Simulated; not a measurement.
# NH3, PBE: a self-consistent calculation at fixed positions

Program: an electronic-structure code (development build), plane waves with its own PAW datasets. The system is an isolated atom, molecule or cluster in a periodic box.

## Input

Lengths are in Å, energies in eV and positions fractional. Keys for the starting density, mixing and convergence are left out.

```yaml
crystal:
  lattice:
    - [9.829796, 0.0, 0.0]
    - [0.0, 10.301666, 0.0]
    - [0.0, 0.0, 9.895241]
  atoms:
    - { symbol: "N", position: [0.548704723, 0.528446426, 0.467875692] }
    - { symbol: H, position: [0.553818024, 0.574255456, 0.556768935] }
    - { symbol: H, position: [0.446181976, 0.534450521, 0.443231065] }
    - { symbol: H, position: [0.553775177, 0.425744544, 0.499269828] }
kpoints:
  mp_grid: { grid: [1, 1, 1], shift: [0.0, 0.0, 0.0] }
magnetization:
  spin_polarized: false
scf:
  occupations: { method: fermi_dirac }
  lower_state_search: "off"
hamiltonian:
  pseudopotentials: { kind: paw }
  xc: pbe
basis:
  ecutwfc: 420
```

## Result

- Free energy: -432.4928 eV per cell, -108.1232 eV per atom (its zero depends on the PAW datasets)
- Energy extrapolated to zero smearing: -432.4928 eV per cell
- Valence electrons: 8
- k-points at the start of the run: 1
- Spin: not polarised

Electrons near each atom are the smooth valence density's integral over a sphere (radii in Å: N 1.02, H 0.66). The spheres may overlap, only waves up to 11 Å⁻¹ are summed, and the values aren't ionic charges.

| Atom | Electrons |
|---|---|
| N 1 | 5.34 |
| H 2 | 1.00 |
| H 3 | 0.93 |
| H 4 | 0.83 |

Long-wave Fourier components of the smooth valence density, as its integral over the cell times exp(-iG·r), in electrons:

| h k l | d, Å | Re | Im |
|---|---|---|---|
| 0 1 0 | 10.302 | -7.43 | 1.12 |
| 0 0 1 | 9.895 | -7.44 | -1.10 |
| 1 0 0 | 9.830 | -7.26 | 1.89 |
| 0 1 1 | 7.136 | 7.06 | 0.03 |
| 0 1 -1 | 7.136 | 6.77 | -2.08 |
| 1 1 0 | 7.112 | 6.51 | -2.76 |
| 1 -1 0 | 7.112 | 6.99 | -0.72 |
| 1 0 1 | 6.974 | 6.96 | -0.77 |
| 1 0 -1 | 6.974 | 6.57 | -2.75 |
| 1 1 1 | 5.775 | -6.39 | 1.62 |
| 1 1 -1 | 5.775 | -5.75 | 3.49 |
| 1 -1 1 | 5.775 | -6.57 | -0.26 |
| 1 -1 -1 | 5.775 | -6.45 | 1.66 |
| 0 2 0 | 5.151 | 5.95 | -1.95 |

This state isn't known to be the ground state.
